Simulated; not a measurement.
# Ba2Sb2Li2, PBE: a self-consistent calculation at fixed positions

Program: an electronic-structure code (development build), plane waves with its own PAW datasets. The cell is strained, with displaced atoms. It was generated, and needn't be a real material.

## Input

Lengths are in Å, energies in eV and positions fractional. Keys for the starting density, mixing and convergence are left out.

```yaml
crystal:
  lattice:
    - [4.815489, 0.034614, -0.032261]
    - [-2.377768, 4.32464, -0.013435]
    - [-0.059369, -0.062826, 9.010171]
  atoms:
    - { symbol: Ba, position: [0.025559, 0.024103, 0.000314] }
    - { symbol: Ba, position: [0.927746, 0.932619, 0.495852] }
    - { symbol: Sb, position: [0.652815, 0.282301, 0.226493] }
    - { symbol: Sb, position: [0.309218, 0.662588, 0.752601] }
    - { symbol: Li, position: [0.398173, 0.797846, 0.267613] }
    - { symbol: Li, position: [0.648136, 0.373492, 0.750223] }
kpoints:
  mp_grid: { grid: [4, 4, 2], shift: [0.0, 0.5, 0.5] }
magnetization:
  spin_polarized: false
scf:
  occupations: { method: fermi_dirac }
  lower_state_search: "off"
hamiltonian:
  pseudopotentials: { kind: paw }
  xc: pbe
basis:
  ecutwfc: 420
```

## Result

- Free energy: -25281.7744 eV per cell, -4213.6291 eV per atom (its zero depends on the PAW datasets)
- Energy extrapolated to zero smearing: -25281.7738 eV per cell
- Valence electrons: 56
- k-points at the start of the run: 16
- Spin: not polarised

Electrons near each atom are the smooth valence density's integral over a sphere (radii in Å: Ba 1.40, Sb 1.40, Li 1.40). The spheres may overlap, only waves up to 11 Å⁻¹ are summed, and the values aren't ionic charges.

| Atom | Electrons |
|---|---|
| Ba 1 | 7.38 |
| Ba 2 | 7.36 |
| Sb 3 | 13.28 |
| Sb 4 | 13.20 |
| Li 5 | 3.04 |
| Li 6 | 2.68 |

Long-wave Fourier components of the smooth valence density, as the integral over the cell of the density times exp(-iG·r), in electrons:

| h k l | d, Å | Re | Im |
|---|---|---|---|
| 0 0 1 | 9.009 | 2.04 | -0.08 |
| 0 0 2 | 4.505 | -15.8 | -2.27 |
| 0 1 0 | 4.341 | 1.59 | 0.51 |
| 1 0 0 | 4.236 | -3.31 | 0.71 |
| 1 -1 0 | 4.186 | -5.79 | 0.04 |
| 0 1 -1 | 3.932 | 16.3 | 1.34 |
| 0 1 1 | 3.890 | -16.3 | -10.2 |
| 1 0 -1 | 3.861 | -16.3 | -4.19 |
| 1 0 1 | 3.807 | 15.4 | 0.83 |
| 1 -1 -1 | 3.803 | 11.9 | -3.37 |
| 1 -1 1 | 3.789 | -13.8 | 0.70 |
| 0 1 -2 | 3.147 | 17.7 | 0.72 |
| 1 0 -2 | 3.114 | 15.3 | 0.62 |
| 0 1 2 | 3.105 | 10.9 | 1.98 |

This state isn't known to be the ground state.
